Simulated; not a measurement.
# N2Ti2Cl2, CAM-B3LYP: a self-consistent calculation at fixed positions

Program: an electronic-structure code (development build), plane waves with its own PAW datasets. The cell is a known structure type with other elements put in, at an estimated volume. It was generated, and needn't be a real material.

## Input

Lengths are in Å, energies in eV and positions fractional. Keys for the starting density, mixing and convergence are left out.

```yaml
crystal:
  lattice:
    - [3.58373604, 0.0, 0.0]
    - [0.0, 3.19635469, 0.0]
    - [0.0, 0.0, 8.14320242]
  atoms:
    - { symbol: "N", position: [0.0, 0.0, 0.97] }
    - { symbol: "N", position: [0.5, 0.5, 0.03] }
    - { symbol: Ti, position: [0.0, 0.5, 0.08], spin: 1.0 }
    - { symbol: Ti, position: [0.5, 0.0, 0.92], spin: 1.0 }
    - { symbol: Cl, position: [0.0, 0.0, 0.315] }
    - { symbol: Cl, position: [0.5, 0.5, 0.685] }
kpoints:
  mp_grid: { grid: [3, 3, 1], shift: [0, 0, 0] }
magnetization:
  spin_polarized: true
scf:
  occupations: { method: fermi_dirac }
hamiltonian:
  pseudopotentials: { kind: paw }
  xc: cam_b3lyp
basis:
  ecutwfc: 420
```

## Result

The hybrid ran on the mesh above. Its free energy and density were then corrected to a 5×6×3 mesh, by adding the change that a BLYP run showed between the two meshes.

- Free energy: -7958.5894 eV per cell, -1326.4316 eV per atom (its zero depends on the PAW datasets)
- Valence electrons: 48
- k-points at the start of the run: 4
- Spin: collinear, with every site's spin moment under 0.01 μB

Electrons near each atom are the smooth valence density's integral over a sphere (radii in Å: N 1.02, Ti 1.40, Cl 1.28). The spheres may overlap, only waves up to 11 Å⁻¹ are summed, and the values aren't ionic charges.

| Atom | Electrons |
|---|---|
| N 1 | 5.48 |
| N 2 | 5.48 |
| Ti 3 | 12.68 |
| Ti 4 | 12.68 |
| Cl 5 | 6.26 |
| Cl 6 | 6.26 |

Long-wave Fourier components of the smooth valence density, as its integral over the cell times exp(-iG·r), in electrons:

| h k l | d, Å | Re | Im |
|---|---|---|---|
| 0 0 1 | 8.143 | 23.4 | 0.00 |
| 0 0 2 | 4.072 | 10.5 | 0.00 |
| 1 0 1 | 3.280 | 0.00 | -13.2 |
| 1 0 -1 | 3.280 | 0.00 | 13.2 |
| 0 1 1 | 2.975 | 0.00 | 1.69 |
| 0 1 -1 | 2.975 | 0.00 | -1.69 |
| 0 0 3 | 2.714 | 12.2 | 0.00 |
| 1 0 2 | 2.690 | 0.00 | -4.56 |
| 1 0 -2 | 2.690 | 0.00 | 4.56 |
| 0 1 2 | 2.514 | 0.00 | 16.4 |
| 0 1 -2 | 2.514 | 0.00 | -16.4 |
| 1 1 0 | 2.385 | -1.31 | 0.00 |
| 1 -1 0 | 2.385 | -1.31 | 0.00 |
| 1 1 1 | 2.289 | -6.07 | 0.00 |

This state isn't known to be the ground state. A hybrid can settle in a wrong state on a partly filled d or f shell, so these values are doubtful.
